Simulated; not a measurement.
# Ge2Te2, PBE: a self-consistent calculation at fixed positions

Program: an electronic-structure code (development build), plane waves with its own PAW datasets. The cell is a crystal's, with a point defect. It was generated, and needn't be a real material.

## Input

Lengths are in Å, energies in eV and positions fractional. Keys for the starting density, mixing and convergence are left out.

```yaml
crystal:
  lattice:
    - [-2.993131, 0.060095, 2.996896]
    - [3.092851, -0.094396, 3.096617]
    - [-0.154491, 6.093416, -0.034301]
  atoms:
    - { symbol: Ge, position: [0.019842, 0.992274, 0.496942] }
    - { symbol: Te, position: [0.494242, 0.475281, 0.984406] }
    - { symbol: Ge, position: [0.033625, 0.020322, 0.005147] }
    - { symbol: Te, position: [0.498233, 0.516114, 0.508687] }
kpoints:
  mp_grid: { grid: [4, 4, 3], shift: [0.5, 0.5, 0.0] }
magnetization:
  spin_polarized: false
scf:
  occupations: { method: fermi_dirac }
  lower_state_search: "off"
hamiltonian:
  pseudopotentials: { kind: paw }
  xc: pbe
basis:
  ecutwfc: 420
```

## Result

- Free energy: -22549.1472 eV per cell, -5637.2868 eV per atom (its zero depends on the PAW datasets)
- Energy extrapolated to zero smearing: -22549.1164 eV per cell
- Valence electrons: 60
- k-points at the start of the run: 24
- Spin: not polarised

Electrons near each atom are the smooth valence density's integral over a sphere (radii in Å: Ge 1.40, Te 1.40). The spheres may overlap, only waves up to 11 Å⁻¹ are summed, and the values aren't ionic charges.

| Atom | Electrons |
|---|---|
| Ge 1 | 12.55 |
| Te 2 | 14.05 |
| Ge 3 | 12.58 |
| Te 4 | 14.03 |

Long-wave Fourier components of the smooth valence density, as its integral over the cell times exp(-iG·r), in electrons:

| h k l | d, Å | Re | Im |
|---|---|---|---|
| 0 0 1 | 6.087 | -0.05 | 1.45 |
| 0 1 0 | 4.373 | -1.15 | -1.54 |
| 1 0 0 | 4.234 | -1.43 | -4.32 |
| 0 1 -1 | 3.627 | -0.02 | -2.46 |
| 1 0 1 | 3.523 | -0.16 | -3.30 |
| 0 1 1 | 3.481 | 0.11 | -6.63 |
| 1 0 -1 | 3.431 | -0.05 | 0.97 |
| 1 1 0 | 3.045 | 37.5 | -3.00 |
| 0 0 2 | 3.044 | 38.0 | 0.56 |
| 1 -1 0 | 3.039 | 38.0 | -2.54 |
| 1 -1 1 | 2.775 | 0.07 | -0.36 |
| 1 1 -1 | 2.735 | -0.40 | -0.75 |
| 1 1 1 | 2.713 | -0.86 | 0.94 |
| 1 -1 -1 | 2.666 | 0.09 | -1.97 |

This state isn't known to be the ground state.
